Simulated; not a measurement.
# Cs2Cl6Cr2, r2SCAN: a self-consistent calculation at fixed positions

Program: an electronic-structure code (development build), plane waves with its own PAW datasets. The cell is a known structure type with other elements put in, at an estimated volume. It was generated, and needn't be a real material.

## Input

Lengths are in Å, energies in eV and positions fractional. Keys for the starting density, mixing and convergence are left out.

```yaml
crystal:
  lattice:
    - [7.44155783, 0.0, 0.0]
    - [-3.72077942, 6.44458245, 0.0]
    - [0.0, 0.0, 6.36711851]
  atoms:
    - { symbol: Cs, position: [0.6667, 0.3333, 0.25] }
    - { symbol: Cs, position: [0.3334, 0.6667, 0.75] }
    - { symbol: Cl, position: [0.1667, 0.8333, 0.25] }
    - { symbol: Cl, position: [0.3334, 0.1667, 0.75] }
    - { symbol: Cl, position: [0.1667, 0.3334, 0.25] }
    - { symbol: Cl, position: [0.8333, 0.1667, 0.75] }
    - { symbol: Cl, position: [0.6666, 0.8333, 0.25] }
    - { symbol: Cl, position: [0.8333, 0.6666, 0.75] }
    - { symbol: Cr, position: [0.0, 0.0, 0.0] }
    - { symbol: Cr, position: [0.0, 0.0, 0.5] }
kpoints:
  mp_grid: { grid: [3, 3, 3], shift: [0.0, 0.0, 0.0] }
magnetization:
  spin_polarized: false
scf:
  occupations: { method: fermi_dirac }
  lower_state_search: "off"
hamiltonian:
  pseudopotentials: { kind: paw }
  xc: r2scan
basis:
  ecutwfc: 500
```

## Result

- Free energy: -24649.8622 eV per cell, -2464.9862 eV per atom (its zero depends on the PAW datasets)
- Energy extrapolated to zero smearing: -24649.6066 eV per cell
- Valence electrons: 88
- k-points at the start of the run: 8
- Spin: not polarised

Electrons near each atom are the smooth valence density's integral over a sphere (radii in Å: Cs 1.40, Cl 1.28, Cr 1.40). The spheres may overlap, only waves up to 11 Å⁻¹ are summed, and the values aren't ionic charges.

| Atom | Electrons |
|---|---|
| Cs 1 | 6.66 |
| Cs 2 | 6.66 |
| Cl 3 | 6.18 |
| Cl 4 | 6.18 |
| Cl 5 | 6.18 |
| Cl 6 | 6.18 |
| Cl 7 | 6.18 |
| Cl 8 | 6.18 |
| Cr 9 | 12.68 |
| Cr 10 | 12.68 |

Long-wave Fourier components of the smooth valence density, as its integral over the cell times exp(-iG·r), in electrons:

| h k l | d, Å | Re | Im |
|---|---|---|---|
| 0 1 0 | 6.445 | 24.3 | 0.00 |
| 1 0 0 | 6.445 | 24.3 | 0.00 |
| 1 -1 0 | 6.445 | 24.3 | 0.00 |
| 0 1 1 | 4.529 | -0.12 | 0.00 |
| 0 1 -1 | 4.529 | 0.12 | 0.00 |
| 1 0 1 | 4.529 | 0.11 | 0.00 |
| 1 0 -1 | 4.529 | -0.11 | 0.00 |
| 1 -1 1 | 4.529 | -0.11 | 0.00 |
| 1 -1 -1 | 4.529 | 0.11 | 0.00 |
| 1 1 0 | 3.721 | 20.2 | 0.00 |
| 1 -2 0 | 3.721 | 20.2 | 0.00 |
| 2 -1 0 | 3.721 | 20.2 | -0.01 |
| 0 2 0 | 3.222 | 4.40 | 0.00 |
| 2 0 0 | 3.222 | 4.40 | 0.00 |

This state isn't known to be the ground state.
